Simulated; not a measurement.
# Sm3GeO8, PBE: a self-consistent calculation at fixed positions

Program: an electronic-structure code (development build), plane waves with its own PAW datasets. The cell is a known structure type with other elements put in, at an estimated volume. It was generated, and needn't be a real material.

## Input

Lengths are in Å, energies in eV and positions fractional. Keys for the starting density, mixing and convergence are left out.

```yaml
crystal:
  lattice:
    - [0.0, 5.527921, 0.0]
    - [5.527921, 0.0, 0.0]
    - [2.763961, 2.763961, -5.772011]
  atoms:
    - { symbol: Sm, position: [0.5, 0.5, 0.0] }
    - { symbol: Sm, position: [0.75, 0.25, 0.5] }
    - { symbol: Sm, position: [0.25, 0.75, 0.5] }
    - { symbol: Ge, position: [0.0, 0.0, 0.0] }
    - { symbol: O, position: [0.5414, 0.5414, 0.318] }
    - { symbol: O, position: [0.4586, 0.8594, 0.682] }
    - { symbol: O, position: [0.1406, 0.1406, 0.318] }
    - { symbol: O, position: [0.8594, 0.4586, 0.682] }
    - { symbol: O, position: [0.3074, 0.3074, 0.8192] }
    - { symbol: O, position: [0.6926, 0.1266, 0.1808] }
    - { symbol: O, position: [0.8734, 0.8734, 0.8192] }
    - { symbol: O, position: [0.1266, 0.6926, 0.1808] }
kpoints:
  mp_grid: { grid: [4, 4, 3], shift: [0.0, 0.0, 0.0] }
magnetization:
  spin_polarized: false
scf:
  occupations: { method: fermi_dirac, width: 0.011 }
  lower_state_search: "off"
hamiltonian:
  pseudopotentials: { kind: paw }
  xc: pbe
basis:
  ecutwfc: 420
```

## Result

- Free energy: -33562.9860 eV per cell, -2796.9155 eV per atom (its zero depends on the PAW datasets)
- Energy extrapolated to zero smearing: -33562.9697 eV per cell
- Valence electrons: 110
- k-points at the start of the run: 17
- Spin: not polarised

Electrons near each atom are the smooth valence density's integral over a sphere (radii in Å: Sm 1.40, Ge 1.40, O 0.95). The spheres may overlap, only waves up to 11 Å⁻¹ are summed, and the values aren't ionic charges.

| Atom | Electrons |
|---|---|
| Sm 1 | 13.53 |
| Sm 2 | 13.67 |
| Sm 3 | 13.67 |
| Ge 4 | 13.04 |
| O 5 | 5.58 |
| O 6 | 5.58 |
| O 7 | 5.58 |
| O 8 | 5.58 |
| O 9 | 5.54 |
| O 10 | 5.54 |
| O 11 | 5.54 |
| O 12 | 5.54 |

Long-wave Fourier components of the smooth valence density, as its integral over the cell times exp(-iG·r), in electrons:

| h k l | d, Å | Re | Im |
|---|---|---|---|
| 0 0 1 | 5.772 | -0.70 | 0.00 |
| 0 1 0 | 4.986 | -0.35 | 0.00 |
| 1 0 0 | 4.986 | -0.35 | 0.00 |
| 0 1 1 | 4.986 | -0.35 | 0.00 |
| 1 0 1 | 4.986 | -0.35 | 0.00 |
| 1 -1 0 | 3.909 | 2.85 | 0.00 |
| 1 1 1 | 3.909 | 2.85 | 0.00 |
| 1 1 0 | 3.236 | 37.0 | 0.73 |
| 1 -1 1 | 3.236 | 37.0 | 0.73 |
| 1 -1 -1 | 3.236 | 37.0 | -0.73 |
| 1 1 2 | 3.236 | 37.0 | -0.74 |
| 0 1 2 | 3.158 | 5.82 | 0.01 |
| 0 1 -1 | 3.158 | 5.82 | 0.00 |
| 1 0 2 | 3.158 | 5.82 | 0.01 |

A later search on this cell and these settings reached a state 2.7 meV per atom lower, so the state above isn't the ground state.
